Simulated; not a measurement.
# Ca4Cl4F4, PBE: a self-consistent calculation at fixed positions

Program: an electronic-structure code (development build), plane waves with its own PAW datasets. The cell is strained, with displaced atoms. It was generated, and needn't be a real material.

## Input

Lengths are in Å, energies in eV and positions fractional. Keys for the starting density, mixing and convergence are left out.

```yaml
crystal:
  lattice:
    - [7.999146, -0.063157, 0.103509]
    - [-0.031578, 3.908589, 0.059259]
    - [0.090617, 0.103757, 7.051442]
  atoms:
    - { symbol: Ca, position: [0.110054, 0.252025, 0.196969] }
    - { symbol: Ca, position: [0.630228, 0.237533, 0.181473] }
    - { symbol: Ca, position: [0.34348, 0.709768, 0.821153] }
    - { symbol: Ca, position: [0.901448, 0.832271, 0.823149] }
    - { symbol: Cl, position: [0.174445, 0.270301, 0.664191] }
    - { symbol: Cl, position: [0.642357, 0.331841, 0.63749] }
    - { symbol: Cl, position: [0.379086, 0.763806, 0.338654] }
    - { symbol: Cl, position: [0.838015, 0.801605, 0.368989] }
    - { symbol: F, position: [0.36002, 0.244015, 0.940989] }
    - { symbol: F, position: [0.882232, 0.265664, 0.997419] }
    - { symbol: F, position: [0.148655, 0.779287, 0.971672] }
    - { symbol: F, position: [0.624197, 0.786636, 0.983499] }
kpoints:
  mp_grid: { grid: [3, 5, 3], shift: [0.0, 0.0, 0.5] }
magnetization:
  spin_polarized: false
scf:
  occupations: { method: fermi_dirac, width: 0.0118 }
  lower_state_search: "off"
hamiltonian:
  pseudopotentials: { kind: paw }
  xc: pbe
basis:
  ecutwfc: 420
```

## Result

- Free energy: -14842.5261 eV per cell, -1236.8772 eV per atom (its zero depends on the PAW datasets)
- Energy extrapolated to zero smearing: -14842.5261 eV per cell
- Valence electrons: 96
- k-points at the start of the run: 23
- Spin: not polarised

Electrons near each atom are the smooth valence density's integral over a sphere (radii in Å: Ca 1.40, Cl 1.28, F 0.96). The spheres may overlap, only waves up to 11 Å⁻¹ are summed, and the values aren't ionic charges.

| Atom | Electrons |
|---|---|
| Ca 1 | 8.29 |
| Ca 2 | 8.38 |
| Ca 3 | 9.10 |
| Ca 4 | 8.46 |
| Cl 5 | 6.32 |
| Cl 6 | 6.23 |
| Cl 7 | 6.22 |
| Cl 8 | 6.23 |
| F 9 | 6.77 |
| F 10 | 6.75 |
| F 11 | 6.80 |
| F 12 | 6.71 |

Long-wave Fourier components of the smooth valence density, as its integral over the cell times exp(-iG·r), in electrons:

| h k l | d, Å | Re | Im |
|---|---|---|---|
| 1 0 0 | 7.996 | 0.39 | -2.39 |
| 0 0 1 | 7.047 | 25.5 | 4.41 |
| 1 0 1 | 5.357 | 7.67 | -1.98 |
| 1 0 -1 | 5.220 | -3.82 | -2.98 |
| 2 0 0 | 3.998 | -7.80 | -0.09 |
| 0 1 0 | 3.907 | 3.25 | -0.89 |
| 1 -1 0 | 3.534 | 2.50 | 4.15 |
| 0 0 2 | 3.524 | -0.14 | 8.89 |
| 2 0 1 | 3.517 | -8.89 | -3.36 |
| 1 1 0 | 3.488 | 4.83 | 1.51 |
| 0 1 1 | 3.462 | -4.73 | -1.92 |
| 2 0 -1 | 3.439 | 10.8 | 3.48 |
| 0 1 -1 | 3.374 | 11.6 | 2.14 |
| 1 0 2 | 3.256 | 4.45 | 3.43 |

This state isn't known to be the ground state.
